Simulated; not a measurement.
# Cd2B4C4, a composed functional: a self-consistent calculation at fixed positions

Program: an electronic-structure code (development build), plane waves with its own PAW datasets. The cell is a known structure type with other elements put in, at an estimated volume. It was generated, and needn't be a real material.

## Input

Lengths are in Å, energies in eV and positions fractional. Keys for the starting density, mixing and convergence are left out.

```yaml
crystal:
  lattice:
    - [5.286983, 0.0, 0.0]
    - [0.0, 5.286983, 0.0]
    - [0.0, 0.0, 3.500075]
  atoms:
    - { symbol: Cd, position: [0.0, 0.0, 0.0] }
    - { symbol: Cd, position: [0.5, 0.5, 0.0] }
    - { symbol: B, position: [0.3626, 0.8626, 0.5] }
    - { symbol: B, position: [0.1374, 0.3626, 0.5] }
    - { symbol: B, position: [0.6374, 0.1374, 0.5] }
    - { symbol: B, position: [0.8626, 0.6374, 0.5] }
    - { symbol: C, position: [0.162, 0.662, 0.5] }
    - { symbol: C, position: [0.338, 0.162, 0.5] }
    - { symbol: C, position: [0.838, 0.338, 0.5] }
    - { symbol: C, position: [0.662, 0.838, 0.5] }
kpoints:
  mp_grid: { grid: [2, 2, 4], shift: [0, 0, 0] }
magnetization:
  spin_polarized: false
scf:
  occupations: { method: fermi_dirac, width: 0.0297 }
hamiltonian:
  pseudopotentials: { kind: paw }
  xc:
    exchange: pbe
    correlation: pbe
    exx: { coeff: 0.444, omega: 0.292 }
basis:
  ecutwfc: 420
```

## Result

The hybrid ran on the mesh above. Its free energy and density were then corrected to a 4×4×5 mesh, by adding the change that a PBE run showed between the two meshes.

- Free energy: -18145.5891 eV per cell, -1814.5589 eV per atom (its zero depends on the PAW datasets)
- Valence electrons: 68
- k-points at the start of the run: 9
- Spin: not polarised

Electrons near each atom are the smooth valence density's integral over a sphere (radii in Å: Cd 1.40, B 1.15, C 1.06). The spheres may overlap, only waves up to 11 Å⁻¹ are summed, and the values aren't ionic charges.

| Atom | Electrons |
|---|---|
| Cd 1 | 18.63 |
| Cd 2 | 18.63 |
| B 3 | 3.87 |
| B 4 | 3.87 |
| B 5 | 3.87 |
| B 6 | 3.87 |
| C 7 | 4.36 |
| C 8 | 4.36 |
| C 9 | 4.36 |
| C 10 | 4.36 |

Long-wave Fourier components of the smooth valence density, as its integral over the cell times exp(-iG·r), in electrons:

| h k l | d, Å | Re | Im |
|---|---|---|---|
| 1 1 0 | 3.739 | 24.2 | 0.00 |
| 1 -1 0 | 3.739 | 24.2 | 0.00 |
| 0 0 1 | 3.500 | 11.5 | 0.00 |
| 0 2 0 | 2.643 | 20.0 | 0.00 |
| 2 0 0 | 2.643 | 20.0 | 0.00 |
| 1 1 1 | 2.555 | 27.8 | 0.00 |
| 1 1 -1 | 2.555 | 27.8 | 0.00 |
| 1 -1 1 | 2.555 | 27.8 | 0.00 |
| 1 -1 -1 | 2.555 | 27.8 | 0.00 |
| 1 2 0 | 2.364 | -2.95 | 0.00 |
| 1 -2 0 | 2.364 | 2.95 | 0.00 |
| 2 1 0 | 2.364 | 2.95 | 0.00 |
| 2 -1 0 | 2.364 | -2.95 | 0.00 |
| 0 2 1 | 2.109 | 22.9 | 0.00 |

This state isn't known to be the ground state.
